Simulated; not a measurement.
# Zn16S15, r2SCAN: a self-consistent calculation at fixed positions

Program: an electronic-structure code (development build), plane waves with its own PAW datasets. The cell is a crystal's, with a point defect. It was generated, and needn't be a real material.

## Input

Lengths are in Å, energies in eV and positions fractional. Keys for the starting density, mixing and convergence are left out.

```yaml
crystal:
  lattice:
    - [-5.37205549, 5.37205549, 5.37205549]
    - [5.37205549, -5.37205549, 5.37205549]
    - [5.37205549, 5.37205549, -5.37205549]
  atoms:
    - { symbol: Zn, position: [0.0, 0.0, 0.995863644], spin: 0.25 }
    - { symbol: Zn, position: [0.0, 0.245863644, 0.75], spin: 0.25 }
    - { symbol: Zn, position: [0.0, 0.5, 0.5] }
    - { symbol: Zn, position: [0.0, 0.75, 0.25] }
    - { symbol: Zn, position: [0.245863644, 0.0, 0.75], spin: 0.25 }
    - { symbol: Zn, position: [0.25, 0.25, 0.5] }
    - { symbol: Zn, position: [0.25, 0.5, 0.25] }
    - { symbol: Zn, position: [0.25, 0.75, 0.0] }
    - { symbol: Zn, position: [0.5, 0.0, 0.5] }
    - { symbol: Zn, position: [0.5, 0.25, 0.25] }
    - { symbol: Zn, position: [0.5, 0.5, 0.0] }
    - { symbol: Zn, position: [0.5, 0.75, 0.75] }
    - { symbol: Zn, position: [0.75, 0.0, 0.25] }
    - { symbol: Zn, position: [0.75, 0.25, 0.0] }
    - { symbol: Zn, position: [0.75, 0.5, 0.75] }
    - { symbol: Zn, position: [0.754136356, 0.754136356, 0.504136356], spin: 0.25 }
    - { symbol: S, position: [0.25, 0.25, 0.25] }
    - { symbol: S, position: [0.25, 0.5, 0.0] }
    - { symbol: S, position: [0.25, 0.75, 0.75] }
    - { symbol: S, position: [0.25, 0.0, 0.5] }
    - { symbol: S, position: [0.5, 0.25, 0.0] }
    - { symbol: S, position: [0.5, 0.5, 0.75] }
    - { symbol: S, position: [0.5, 0.75, 0.5] }
    - { symbol: S, position: [0.5, 0.0, 0.25] }
    - { symbol: S, position: [0.75, 0.25, 0.75] }
    - { symbol: S, position: [0.75, 0.5, 0.5] }
    - { symbol: S, position: [0.75, 0.75, 0.25] }
    - { symbol: S, position: [0.75, 0.0, 0.0] }
    - { symbol: S, position: [0.0, 0.25, 0.5] }
    - { symbol: S, position: [0.0, 0.5, 0.25] }
    - { symbol: S, position: [0.0, 0.75, 0.0] }
kpoints:
  mp_grid: { grid: [3, 3, 3], shift: [0.5, 0.5, 0.5] }
magnetization:
  spin_polarized: true
scf:
  occupations: { method: fermi_dirac }
hamiltonian:
  pseudopotentials: { kind: paw }
  xc: r2scan
basis:
  ecutwfc: 500
total_charge: 1
```

## Result

- Free energy: -66831.4613 eV per cell, -2155.8536 eV per atom (its zero depends on the PAW datasets)
- Energy extrapolated to zero smearing: -66831.4504 eV per cell
- Valence electrons: 281
- k-points at the start of the run: 4
- Spin: collinear

Electrons near each atom are the smooth valence density's integral over a sphere (radii in Å: Zn 1.40, S 1.32). The spheres may overlap, only waves up to 11 Å⁻¹ are summed, and the values aren't ionic charges. The spin moments are the program's own, from other spheres that don't overlap.

| Atom | Electrons | Spin moment, μB |
|---|---|---|
| Zn 1 | 11.25 | 0.02 |
| Zn 2 | 11.25 | 0.02 |
| Zn 3 | 11.50 | 0.00 |
| Zn 4 | 11.50 | 0.00 |
| Zn 5 | 11.25 | 0.02 |
| Zn 6 | 11.50 | 0.00 |
| Zn 7 | 11.50 | 0.00 |
| Zn 8 | 11.50 | 0.00 |
| Zn 9 | 11.50 | 0.00 |
| Zn 10 | 11.50 | 0.00 |
| Zn 11 | 11.50 | 0.00 |
| Zn 12 | 11.50 | 0.00 |
| Zn 13 | 11.50 | 0.00 |
| Zn 14 | 11.50 | 0.00 |
| Zn 15 | 11.50 | 0.00 |
| Zn 16 | 11.25 | 0.02 |
| S 17 | 5.47 | 0.01 |
| S 18 | 5.47 | 0.01 |
| S 19 | 5.47 | 0.01 |
| S 20 | 5.47 | 0.01 |
| S 21 | 5.47 | 0.01 |
| S 22 | 5.48 | 0.01 |
| S 23 | 5.47 | 0.01 |
| S 24 | 5.48 | 0.01 |
| S 25 | 5.47 | 0.01 |
| S 26 | 5.47 | 0.01 |
| S 27 | 5.47 | 0.01 |
| S 28 | 5.47 | 0.01 |
| S 29 | 5.47 | 0.01 |
| S 30 | 5.48 | 0.01 |
| S 31 | 5.47 | 0.01 |

Long-wave Fourier components of the smooth valence density, as its integral over the cell times exp(-iG·r), in electrons:

| h k l | d, Å | Re | Im |
|---|---|---|---|
| 0 0 1 | 7.597 | 0.00 | -4.82 |
| 0 1 0 | 7.597 | -4.82 | 0.00 |
| 0 1 -1 | 7.597 | 0.00 | 4.82 |
| 1 0 0 | 7.597 | -4.82 | 0.00 |
| 1 0 -1 | 7.597 | 0.00 | 4.82 |
| 1 -1 0 | 7.597 | -4.82 | 0.00 |
| 1 1 -1 | 5.372 | 0.00 | 3.67 |
| 1 -1 1 | 5.372 | 0.00 | -3.67 |
| 1 -1 -1 | 5.372 | 0.00 | 3.67 |
| 0 1 1 | 4.386 | -0.56 | -3.70 |
| 0 1 -2 | 4.386 | 3.70 | -0.56 |
| 1 0 1 | 4.386 | -0.56 | -3.70 |
| 1 0 -2 | 4.386 | 3.70 | -0.56 |
| 1 -2 0 | 4.386 | -3.70 | 0.56 |

This state isn't known to be the ground state.
